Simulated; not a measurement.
# Sc2As2, PBE: a self-consistent calculation at fixed positions

Program: an electronic-structure code (development build), plane waves with its own PAW datasets. The cell is strained, with displaced atoms. It was generated, and needn't be a real material.

## Input

Lengths are in Å, energies in eV and positions fractional. Keys for the starting density, mixing and convergence are left out.

```yaml
crystal:
  lattice:
    - [-2.726198, -0.016533, 2.704765]
    - [2.687693, 0.01556, 2.66626]
    - [0.032092, 5.539653, -0.000973]
  atoms:
    - { symbol: Sc, position: [0.030481, 0.020382, 0.983648] }
    - { symbol: Sc, position: [0.550017, 0.522986, 0.426585] }
    - { symbol: As, position: [0.043233, 0.083945, 0.481211] }
    - { symbol: As, position: [0.489796, 0.539938, 0.001096] }
kpoints:
  mp_grid: { grid: [5, 5, 3], shift: [0.0, 0.0, 0.5] }
magnetization:
  spin_polarized: false
scf:
  occupations: { method: fermi_dirac }
  lower_state_search: "off"
hamiltonian:
  pseudopotentials: { kind: paw }
  xc: pbe
basis:
  ecutwfc: 420
```

## Result

- Free energy: -13988.5448 eV per cell, -3497.1362 eV per atom (its zero depends on the PAW datasets)
- Energy extrapolated to zero smearing: -13988.5407 eV per cell
- Valence electrons: 52
- k-points at the start of the run: 38
- Spin: not polarised

Electrons near each atom are the smooth valence density's integral over a sphere (radii in Å: Sc 1.40, As 1.40). The spheres may overlap, only waves up to 11 Å⁻¹ are summed, and the values aren't ionic charges.

| Atom | Electrons |
|---|---|
| Sc 1 | 9.60 |
| Sc 2 | 9.76 |
| As 3 | 14.32 |
| As 4 | 14.42 |

Long-wave Fourier components of the smooth valence density, as its integral over the cell times exp(-iG·r), in electrons:

| h k l | d, Å | Re | Im |
|---|---|---|---|
| 0 0 1 | 5.539 | 0.96 | -4.78 |
| 1 0 0 | 3.840 | -0.20 | -2.99 |
| 0 1 0 | 3.786 | -1.22 | -2.84 |
| 1 0 -1 | 3.168 | -9.19 | -3.34 |
| 1 0 1 | 3.143 | -7.74 | 1.39 |
| 0 1 1 | 3.137 | -6.90 | 8.76 |
| 0 1 -1 | 3.114 | -6.68 | 3.56 |
| 0 0 2 | 2.770 | 28.1 | 7.97 |
| 1 -1 0 | 2.707 | 29.4 | 3.97 |
| 1 1 0 | 2.685 | 26.2 | -12.7 |
| 1 -1 -1 | 2.443 | 0.56 | 3.82 |
| 1 -1 1 | 2.421 | 0.42 | -1.86 |
| 1 1 -1 | 2.417 | 4.83 | 7.29 |
| 1 1 1 | 2.416 | 1.62 | 2.55 |

This state isn't known to be the ground state.
